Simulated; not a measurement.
# Se2B2F8, r2SCAN: a self-consistent calculation at fixed positions

Program: an electronic-structure code (development build), plane waves with its own PAW datasets. The cell is a known structure type with other elements put in, at an estimated volume. It was generated, and needn't be a real material.

## Input

Lengths are in Å, energies in eV and positions fractional. Keys for the starting density, mixing and convergence are left out.

```yaml
crystal:
  lattice:
    - [3.5326, 3.235547, 0.0]
    - [3.5326, -3.235547, 0.0]
    - [0.0, 0.0, -7.01849]
  atoms:
    - { symbol: Se, position: [0.6552, 0.3448, 0.75] }
    - { symbol: Se, position: [0.3448, 0.6552, 0.25] }
    - { symbol: B, position: [0.1608, 0.8392, 0.75] }
    - { symbol: B, position: [0.8392, 0.1608, 0.25] }
    - { symbol: F, position: [0.292, 0.708, 0.9154] }
    - { symbol: F, position: [0.708, 0.292, 0.4154] }
    - { symbol: F, position: [0.708, 0.292, 0.0846] }
    - { symbol: F, position: [0.292, 0.708, 0.5846] }
    - { symbol: F, position: [0.1956, 0.1332, 0.75] }
    - { symbol: F, position: [0.8044, 0.8668, 0.25] }
    - { symbol: F, position: [0.1332, 0.1956, 0.25] }
    - { symbol: F, position: [0.8668, 0.8044, 0.75] }
kpoints:
  mp_grid: { grid: [4, 4, 3], shift: [0.0, 0.0, 0.0] }
magnetization:
  spin_polarized: false
scf:
  occupations: { method: fermi_dirac, width: 0.0394 }
  lower_state_search: "off"
hamiltonian:
  pseudopotentials: { kind: paw }
  xc: r2scan
basis:
  ecutwfc: 500
```

## Result

- Free energy: -17744.5558 eV per cell, -1478.7130 eV per atom (its zero depends on the PAW datasets)
- Energy extrapolated to zero smearing: -17744.5144 eV per cell
- Valence electrons: 94
- k-points at the start of the run: 14
- Spin: not polarised

Electrons near each atom are the smooth valence density's integral over a sphere (radii in Å: Se 1.40, B 1.15, F 0.96). The spheres may overlap, only waves up to 11 Å⁻¹ are summed, and the values aren't ionic charges.

| Atom | Electrons |
|---|---|
| Se 1 | 14.42 |
| Se 2 | 14.42 |
| B 3 | 5.40 |
| B 4 | 5.40 |
| F 5 | 6.81 |
| F 6 | 6.81 |
| F 7 | 6.81 |
| F 8 | 6.81 |
| F 9 | 6.81 |
| F 10 | 6.81 |
| F 11 | 6.81 |
| F 12 | 6.81 |

Long-wave Fourier components of the smooth valence density, as its integral over the cell times exp(-iG·r), in electrons:

| h k l | d, Å | Re | Im |
|---|---|---|---|
| 0 1 0 | 4.772 | -6.73 | 0.00 |
| 1 0 0 | 4.772 | -6.73 | 0.00 |
| 0 1 1 | 3.946 | 3.61 | 0.00 |
| 0 1 -1 | 3.946 | -3.61 | 0.00 |
| 1 0 1 | 3.946 | -3.61 | 0.00 |
| 1 0 -1 | 3.946 | 3.61 | 0.00 |
| 1 1 0 | 3.533 | 38.3 | 0.00 |
| 0 0 2 | 3.509 | -38.3 | 0.00 |
| 1 -1 0 | 3.236 | -7.94 | 0.00 |
| 1 -1 1 | 2.938 | 24.2 | 0.00 |
| 1 -1 -1 | 2.938 | -24.2 | 0.00 |
| 0 1 2 | 2.827 | -2.63 | 0.00 |
| 0 1 -2 | 2.827 | -2.63 | 0.00 |
| 1 0 2 | 2.827 | -2.63 | 0.00 |

This state isn't known to be the ground state.
